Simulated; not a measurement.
# Ge4Ce4Ca2, a composed functional: a self-consistent calculation at fixed positions

Program: an electronic-structure code (development build), plane waves with its own PAW datasets. The cell is a known structure type with other elements put in, then strained and with its atoms displaced. It was generated, and needn't be a real material.

## Input

Lengths are in Å, energies in eV and positions fractional. Keys for the starting density, mixing and convergence are left out.

```yaml
crystal:
  lattice:
    - [8.015585, -0.181857, 0.061096]
    - [-0.181857, 7.846019, 0.029313]
    - [0.03601, 0.017277, 4.688037]
  atoms:
    - { symbol: Ge, position: [0.37682, 0.888865, 0.052666] }
    - { symbol: Ge, position: [0.136572, 0.427843, 0.927727] }
    - { symbol: Ge, position: [0.587469, 0.115164, 0.992322] }
    - { symbol: Ge, position: [0.847139, 0.664579, 0.073707] }
    - { symbol: Ce, position: [0.206538, 0.62374, 0.508609] }
    - { symbol: Ce, position: [0.323183, 0.195284, 0.449944] }
    - { symbol: Ce, position: [0.838041, 0.333818, 0.43664] }
    - { symbol: Ce, position: [0.633839, 0.833856, 0.522017] }
    - { symbol: Ca, position: [0.008395, 0.030442, 0.002653] }
    - { symbol: Ca, position: [0.459475, 0.475214, 0.034925] }
kpoints:
  mp_grid: { grid: [3, 3, 4], shift: [0.0, 0.5, 0.0] }
magnetization:
  spin_polarized: false
scf:
  occupations: { method: fermi_dirac }
  lower_state_search: "off"
hamiltonian:
  pseudopotentials: { kind: paw }
  xc:
    exchange: { pbe: { weight: 1.0, kappa: 1.293, mu: 0.1762 } }
    correlation: pbesol
basis:
  ecutwfc: 420
```

## Result

- Free energy: -46942.5797 eV per cell, -4694.2580 eV per atom (its zero depends on the PAW datasets)
- Energy extrapolated to zero smearing: -46942.0324 eV per cell
- Valence electrons: 124
- k-points at the start of the run: 19
- Spin: not polarised

Electrons near each atom are the smooth valence density's integral over a sphere (radii in Å: Ge 1.40, Ce 1.40, Ca 1.40). The spheres may overlap, only waves up to 11 Å⁻¹ are summed, and the values aren't ionic charges.

| Atom | Electrons |
|---|---|
| Ge 1 | 12.98 |
| Ge 2 | 13.15 |
| Ge 3 | 12.98 |
| Ge 4 | 12.77 |
| Ce 5 | 9.45 |
| Ce 6 | 9.34 |
| Ce 7 | 9.24 |
| Ce 8 | 9.29 |
| Ca 9 | 8.42 |
| Ca 10 | 8.60 |

Long-wave Fourier components of the smooth valence density, as its integral over the cell times exp(-iG·r), in electrons:

| h k l | d, Å | Re | Im |
|---|---|---|---|
| 1 0 0 | 8.008 | -7.51 | -6.99 |
| 0 1 0 | 7.840 | -2.59 | -0.24 |
| 1 -1 0 | 5.736 | -14.2 | 6.30 |
| 1 1 0 | 5.478 | -22.3 | 5.89 |
| 0 0 1 | 4.688 | 29.0 | -9.13 |
| 1 0 1 | 4.073 | 2.48 | 1.88 |
| 0 1 1 | 4.037 | 8.47 | 0.07 |
| 1 0 -1 | 4.018 | -6.92 | -3.91 |
| 0 1 -1 | 4.009 | 1.24 | 4.30 |
| 2 0 0 | 4.004 | -0.88 | 4.47 |
| 0 2 0 | 3.920 | 6.24 | -0.79 |
| 1 -1 1 | 3.639 | -12.9 | -6.00 |
| 2 -1 0 | 3.634 | 21.2 | 5.93 |
| 1 -1 -1 | 3.620 | 9.61 | -4.48 |

This state isn't known to be the ground state.
